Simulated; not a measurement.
# Ce5As5, r2SCAN: a self-consistent calculation at fixed positions

Program: an electronic-structure code (development build), plane waves with its own PAW datasets. The cell is a slab in vacuum. It was generated, and needn't be a real material.

## Input

Lengths are in Å, energies in eV and positions fractional. Keys for the starting density, mixing and convergence are left out.

```yaml
crystal:
  lattice:
    - [4.260982, 0.0, 0.0]
    - [-2.120907, 3.819261, 0.0]
    - [0.0, 0.0, 32.85605585]
  atoms:
    - { symbol: Ce, position: [0.954374, 0.101991, 0.25870421] }
    - { symbol: Ce, position: [0.618561, 0.436391, 0.36457244] }
    - { symbol: Ce, position: [0.28299, 0.747701, 0.47092887] }
    - { symbol: Ce, position: [0.989095, 0.12717, 0.57991562] }
    - { symbol: Ce, position: [0.67506, 0.445393, 0.68801641] }
    - { symbol: As, position: [0.265241, 0.757802, 0.31364977] }
    - { symbol: As, position: [0.926647, 0.097566, 0.41995562] }
    - { symbol: As, position: [0.622111, 0.418332, 0.52354914] }
    - { symbol: As, position: [0.31955, 0.779566, 0.63272366] }
    - { symbol: As, position: [0.998743, 0.126948, 0.74129579] }
kpoints:
  mp_grid: { grid: [5, 5, 1], shift: [0.0, 0.5, 0.0] }
magnetization:
  spin_polarized: false
scf:
  occupations: { method: fermi_dirac }
  lower_state_search: standard
hamiltonian:
  pseudopotentials: { kind: paw }
  xc: r2scan
efield:
  axis: 3
  dipole_correction: true
basis:
  ecutwfc: 500
```

## Result

- Free energy: -57282.8823 eV per cell, -5728.2882 eV per atom (its zero depends on the PAW datasets)
- Energy extrapolated to zero smearing: -57282.3313 eV per cell
- Valence electrons: 135
- k-points at the start of the run: 13
- Spin: not polarised

Electrons near each atom are the smooth valence density's integral over a sphere (radii in Å: Ce 1.40, As 1.40). The spheres may overlap, only waves up to 11 Å⁻¹ are summed, and the values aren't ionic charges.

| Atom | Electrons |
|---|---|
| Ce 1 | 9.21 |
| Ce 2 | 9.23 |
| Ce 3 | 9.23 |
| Ce 4 | 9.20 |
| Ce 5 | 9.20 |
| As 6 | 14.20 |
| As 7 | 14.21 |
| As 8 | 14.19 |
| As 9 | 14.19 |
| As 10 | 13.84 |

Long-wave Fourier components of the smooth valence density, as its integral over the cell times exp(-iG·r), in electrons:

| h k l | d, Å | Re | Im |
|---|---|---|---|
| 0 0 1 | 32.856 | -79.6 | 0.99 |
| 0 0 2 | 16.428 | -8.58 | 1.52 |
| 0 0 3 | 10.952 | 24.5 | -3.02 |
| 0 0 4 | 8.214 | 8.74 | -0.64 |
| 0 0 5 | 6.571 | -13.6 | 2.34 |
| 0 0 6 | 5.476 | -7.16 | 4.03 |
| 0 0 7 | 4.694 | 6.71 | -6.92 |
| 0 0 8 | 4.107 | 8.48 | -6.54 |
| 0 1 0 | 3.819 | 7.71 | -4.12 |
| 0 1 1 | 3.794 | 9.37 | -0.68 |
| 0 1 -1 | 3.794 | -6.21 | 1.06 |
| 1 0 0 | 3.725 | 10.8 | -2.96 |
| 0 1 2 | 3.720 | -9.36 | 2.44 |
| 0 1 -2 | 3.720 | -12.3 | -4.86 |

This state isn't known to be the ground state.
